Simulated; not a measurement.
# GdCuGa3, PBE: a self-consistent calculation at fixed positions

Program: an electronic-structure code (development build), plane waves with its own PAW datasets. The cell matches entry 4344617 of the Crystallography Open Database, at 0.971 times its volume per atom.

## Input

Lengths are in Å, energies in eV and positions fractional. Keys for the starting density, mixing and convergence are left out.

```yaml
crystal:
  lattice:
    - [-2.03967786, 2.03967786, 5.21566277]
    - [2.03967786, -2.03967786, 5.21566277]
    - [2.03967786, 2.03967786, -5.21566277]
  atoms:
    - { symbol: Gd, position: [0.11609, 0.11609, 0.0] }
    - { symbol: Cu, position: [0.5141, 0.5141, 0.0] }
    - { symbol: Ga, position: [0.86627, 0.36627, 0.5] }
    - { symbol: Ga, position: [0.36627, 0.86627, 0.5] }
    - { symbol: Ga, position: [0.7359, 0.7359, 0.0] }
kpoints:
  mp_grid: { grid: [5, 5, 6], shift: [0.5, 0.5, 0.0] }
magnetization:
  spin_polarized: true
scf:
  occupations: { method: gaussian, width: 0.1029 }
hamiltonian:
  pseudopotentials: { kind: paw }
  xc: pbe
basis:
  ecutwfc: 420
```

## Result

- Free energy: -27308.5525 eV per cell, -5461.7105 eV per atom (its zero depends on the PAW datasets)
- Energy extrapolated to zero smearing: -27308.5486 eV per cell
- Valence electrons: 76
- k-points at the start of the run: 48
- Spin: collinear
- Total spin moment of the cell: about 7.0 μB

Electrons near each atom are the smooth valence density's integral over a sphere (radii in Å: Gd 1.40, Cu 1.40, Ga 1.40). The spheres may overlap, only waves up to 11 Å⁻¹ are summed, and the values aren't ionic charges. The spin moments are the program's own, from other spheres that don't overlap.

| Atom | Electrons | Spin moment, μB |
|---|---|---|
| Gd 1 | 15.77 | 6.96 |
| Cu 2 | 18.83 | 0.01 |
| Ga 3 | 12.27 | -0.01 |
| Ga 4 | 12.27 | -0.01 |
| Ga 5 | 12.51 | -0.01 |

Long-wave Fourier components of the smooth valence density, as its integral over the cell times exp(-iG·r), in electrons:

| h k l | d, Å | Re | Im |
|---|---|---|---|
| 1 1 -1 | 5.216 | 5.02 | 2.95 |
| 0 1 0 | 3.799 | -7.60 | 3.34 |
| 0 1 -1 | 3.799 | -7.60 | 3.34 |
| 1 0 0 | 3.799 | -7.60 | 3.34 |
| 1 0 -1 | 3.799 | -7.60 | 3.34 |
| 0 0 1 | 2.885 | 15.3 | 0.00 |
| 1 -1 0 | 2.885 | 15.3 | 0.00 |
| 1 2 -2 | 2.646 | -16.3 | -12.1 |
| 1 2 -1 | 2.646 | -16.3 | -12.1 |
| 2 1 -2 | 2.646 | -16.3 | -12.1 |
| 2 1 -1 | 2.646 | -16.3 | -12.1 |
| 2 2 -2 | 2.608 | -4.59 | -7.48 |
| 0 2 -1 | 2.524 | 7.78 | -28.8 |
| 1 1 0 | 2.524 | 7.78 | -28.8 |

This state isn't known to be the ground state.
